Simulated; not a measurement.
# Dy4In2Ge4, PBE: a self-consistent calculation at fixed positions

Program: an electronic-structure code (development build), plane waves with its own PAW datasets. The cell is strained, with displaced atoms. It was generated, and needn't be a real material.

## Input

Lengths are in Å, energies in eV and positions fractional. Keys for the starting density, mixing and convergence are left out.

```yaml
crystal:
  lattice:
    - [7.282986, -0.002103, -0.000334]
    - [-0.002103, 7.421641, 0.024566]
    - [-0.000191, 0.014038, 4.108884]
  atoms:
    - { symbol: Dy, position: [0.206321, 0.708479, 0.546842] }
    - { symbol: Dy, position: [0.339088, 0.213219, 0.488565] }
    - { symbol: Dy, position: [0.858766, 0.345967, 0.514696] }
    - { symbol: Dy, position: [0.70777, 0.834311, 0.516008] }
    - { symbol: In, position: [0.999489, 0.997337, 0.993864] }
    - { symbol: In, position: [0.508816, 0.497093, 0.041983] }
    - { symbol: Ge, position: [0.386211, 0.842329, 0.960273] }
    - { symbol: Ge, position: [0.118901, 0.366926, 0.058141] }
    - { symbol: Ge, position: [0.617722, 0.139458, 0.944326] }
    - { symbol: Ge, position: [0.895963, 0.630893, 0.988727] }
kpoints:
  mp_grid: { grid: [3, 3, 5], shift: [0.5, 0.5, 0.0] }
magnetization:
  spin_polarized: false
scf:
  occupations: { method: fermi_dirac }
  lower_state_search: "off"
hamiltonian:
  pseudopotentials: { kind: paw }
  xc: pbe
basis:
  ecutwfc: 420
```

## Result

- Free energy: -70787.6050 eV per cell, -7078.7605 eV per atom (its zero depends on the PAW datasets)
- Energy extrapolated to zero smearing: -70786.1084 eV per cell
- Valence electrons: 162
- k-points at the start of the run: 23
- Spin: not polarised

Electrons near each atom are the smooth valence density's integral over a sphere (radii in Å: Dy 1.40, In 1.40, Ge 1.40). The spheres may overlap, only waves up to 11 Å⁻¹ are summed, and the values aren't ionic charges.

| Atom | Electrons |
|---|---|
| Dy 1 | 18.09 |
| Dy 2 | 17.99 |
| Dy 3 | 18.00 |
| Dy 4 | 17.93 |
| In 5 | 11.49 |
| In 6 | 11.52 |
| Ge 7 | 13.17 |
| Ge 8 | 13.18 |
| Ge 9 | 13.00 |
| Ge 10 | 13.10 |

Long-wave Fourier components of the smooth valence density, as its integral over the cell times exp(-iG·r), in electrons:

| h k l | d, Å | Re | Im |
|---|---|---|---|
| 0 1 0 | 7.421 | -3.79 | 1.34 |
| 1 0 0 | 7.283 | 2.45 | -1.29 |
| 1 -1 0 | 5.200 | -13.6 | 1.96 |
| 1 1 0 | 5.197 | -13.7 | 3.13 |
| 0 0 1 | 4.109 | 1.67 | 7.63 |
| 0 2 0 | 3.711 | -28.2 | 12.4 |
| 2 0 0 | 3.642 | -10.0 | 10.9 |
| 0 1 1 | 3.605 | -8.45 | 8.64 |
| 0 1 -1 | 3.584 | 7.66 | -5.70 |
| 1 0 -1 | 3.579 | 2.41 | 2.82 |
| 1 0 1 | 3.579 | -3.46 | -1.54 |
| 1 -2 0 | 3.307 | 11.6 | 7.70 |
| 1 2 0 | 3.306 | -1.44 | 19.6 |
| 2 -1 0 | 3.270 | -7.69 | 5.10 |

This state isn't known to be the ground state.
